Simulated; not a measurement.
# Ga2SiMn3Pr2, r2SCAN: a self-consistent calculation at fixed positions

Program: an electronic-structure code (development build), plane waves with its own PAW datasets. The cell is a crystal's, with a point defect. It was generated, and needn't be a real material.

## Input

Lengths are in Å, energies in eV and positions fractional. Keys for the starting density, mixing and convergence are left out.

```yaml
crystal:
  lattice:
    - [3.628903, 6.236769, 0.062301]
    - [-3.465197, 6.142253, -0.042547]
    - [0.064005, 0.006962, 4.383783]
  atoms:
    - { symbol: Ga, position: [0.34346, 0.322331, 0.989035] }
    - { symbol: Ga, position: [0.682046, 0.641165, 0.99025] }
    - { symbol: Si, position: [0.006588, 0.00142, 0.501085] }
    - { symbol: Mn, position: [0.246052, 0.749415, 0.018171] }
    - { symbol: Mn, position: [0.771443, 0.990486, 0.994037] }
    - { symbol: Mn, position: [0.991797, 0.232378, 0.986897] }
    - { symbol: Pr, position: [0.438053, 0.988864, 0.481814] }
    - { symbol: Pr, position: [0.022546, 0.548571, 0.490954] }
kpoints:
  mp_grid: { grid: [3, 3, 4], shift: [0.0, 0.5, 0.0] }
magnetization:
  spin_polarized: false
scf:
  occupations: { method: fermi_dirac, width: 0.1308 }
  lower_state_search: "off"
hamiltonian:
  pseudopotentials: { kind: paw }
  xc: r2scan
basis:
  ecutwfc: 500
```

## Result

- Free energy: -33820.2468 eV per cell, -4227.5309 eV per atom (its zero depends on the PAW datasets)
- Energy extrapolated to zero smearing: -33819.4613 eV per cell
- Valence electrons: 101
- k-points at the start of the run: 19
- Spin: not polarised

Electrons near each atom are the smooth valence density's integral over a sphere (radii in Å: Ga 1.40, Si 1.40, Mn 1.40, Pr 1.40). The spheres may overlap, only waves up to 11 Å⁻¹ are summed, and the values aren't ionic charges.

| Atom | Electrons |
|---|---|
| Ga 1 | 12.05 |
| Ga 2 | 12.01 |
| Si 3 | 3.10 |
| Mn 4 | 14.03 |
| Mn 5 | 14.07 |
| Mn 6 | 14.16 |
| Pr 7 | 10.38 |
| Pr 8 | 10.38 |

Long-wave Fourier components of the smooth valence density, as its integral over the cell times exp(-iG·r), in electrons:

| h k l | d, Å | Re | Im |
|---|---|---|---|
| 1 0 0 | 6.223 | 8.03 | -3.99 |
| 1 1 0 | 6.188 | -9.90 | -0.11 |
| 0 1 0 | 6.083 | 5.81 | 3.16 |
| 0 0 1 | 4.382 | 39.8 | 0.05 |
| 1 0 1 | 3.630 | -0.61 | 5.71 |
| 2 1 0 | 3.607 | 12.0 | -12.2 |
| 0 1 -1 | 3.597 | -2.41 | -2.44 |
| 1 1 1 | 3.581 | 15.5 | -0.40 |
| 1 1 -1 | 3.572 | 14.8 | 0.95 |
| 1 -1 0 | 3.545 | -0.78 | 15.0 |
| 1 0 -1 | 3.538 | 3.74 | 4.16 |
| 1 2 0 | 3.525 | 8.82 | 14.3 |
| 0 1 1 | 3.516 | 2.78 | -3.45 |
| 2 0 0 | 3.112 | -8.97 | 7.13 |

This state isn't known to be the ground state.
